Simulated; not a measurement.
# Rb2Sc6Pb, HSE06: a self-consistent calculation at fixed positions

Program: an electronic-structure code (development build), plane waves with its own PAW datasets. The cell is a known structure type with other elements put in, at an estimated volume. It was generated, and needn't be a real material.

## Input

Lengths are in Å, energies in eV and positions fractional. Keys for the starting density, mixing and convergence are left out.

```yaml
crystal:
  lattice:
    - [0.0, 4.949133, 4.949133]
    - [4.949133, 0.0, 4.949133]
    - [4.949133, 4.949133, 0.0]
  atoms:
    - { symbol: Rb, position: [0.25, 0.25, 0.25] }
    - { symbol: Rb, position: [0.75, 0.75, 0.75] }
    - { symbol: Sc, position: [0.76, 0.24, 0.24] }
    - { symbol: Sc, position: [0.24, 0.76, 0.24] }
    - { symbol: Sc, position: [0.24, 0.76, 0.76] }
    - { symbol: Sc, position: [0.76, 0.24, 0.76] }
    - { symbol: Sc, position: [0.24, 0.24, 0.76] }
    - { symbol: Sc, position: [0.76, 0.76, 0.24] }
    - { symbol: Pb, position: [0.0, 0.0, 0.0] }
kpoints:
  mp_grid: { grid: [2, 2, 2], shift: [0, 0, 0] }
magnetization:
  spin_polarized: false
scf:
  occupations: { method: fermi_dirac }
hamiltonian:
  pseudopotentials: { kind: paw }
  xc: hse06
basis:
  ecutwfc: 420
```

## Result

The hybrid ran on the mesh above. Its free energy and density were then corrected to a 3×3×3 mesh, by adding the change that a PBE run showed between the two meshes.

- Free energy: -31250.9704 eV per cell, -3472.3300 eV per atom (its zero depends on the PAW datasets)
- Valence electrons: 98
- k-points at the start of the run: 3
- Spin: not polarised

Electrons near each atom are the smooth valence density's integral over a sphere (radii in Å: Rb 1.40, Sc 1.40, Pb 1.40). The spheres may overlap, only waves up to 11 Å⁻¹ are summed, and the values aren't ionic charges.

| Atom | Electrons |
|---|---|
| Rb 1 | 7.58 |
| Rb 2 | 7.58 |
| Sc 3 | 9.60 |
| Sc 4 | 9.60 |
| Sc 5 | 9.60 |
| Sc 6 | 9.60 |
| Sc 7 | 9.60 |
| Sc 8 | 9.60 |
| Pb 9 | 13.31 |

Long-wave Fourier components of the smooth valence density, as its integral over the cell times exp(-iG·r), in electrons:

| h k l | d, Å | Re | Im |
|---|---|---|---|
| 0 0 1 | 5.715 | 15.0 | 0.00 |
| 0 1 0 | 5.715 | 15.0 | 0.00 |
| 1 0 0 | 5.715 | 15.0 | 0.00 |
| 1 1 1 | 5.715 | 15.0 | 0.00 |
| 0 1 1 | 4.949 | 15.3 | 0.00 |
| 1 0 1 | 4.949 | 15.3 | 0.00 |
| 1 1 0 | 4.949 | 15.3 | 0.00 |
| 0 1 -1 | 3.500 | 4.83 | 0.00 |
| 1 0 -1 | 3.500 | 4.83 | 0.00 |
| 1 1 2 | 3.500 | 4.83 | 0.00 |
| 1 2 1 | 3.500 | 4.83 | 0.00 |
| 1 -1 0 | 3.500 | 4.83 | 0.00 |
| 2 1 1 | 3.500 | 4.83 | 0.00 |
| 0 1 2 | 2.984 | 6.59 | 0.00 |

This state isn't known to be the ground state.
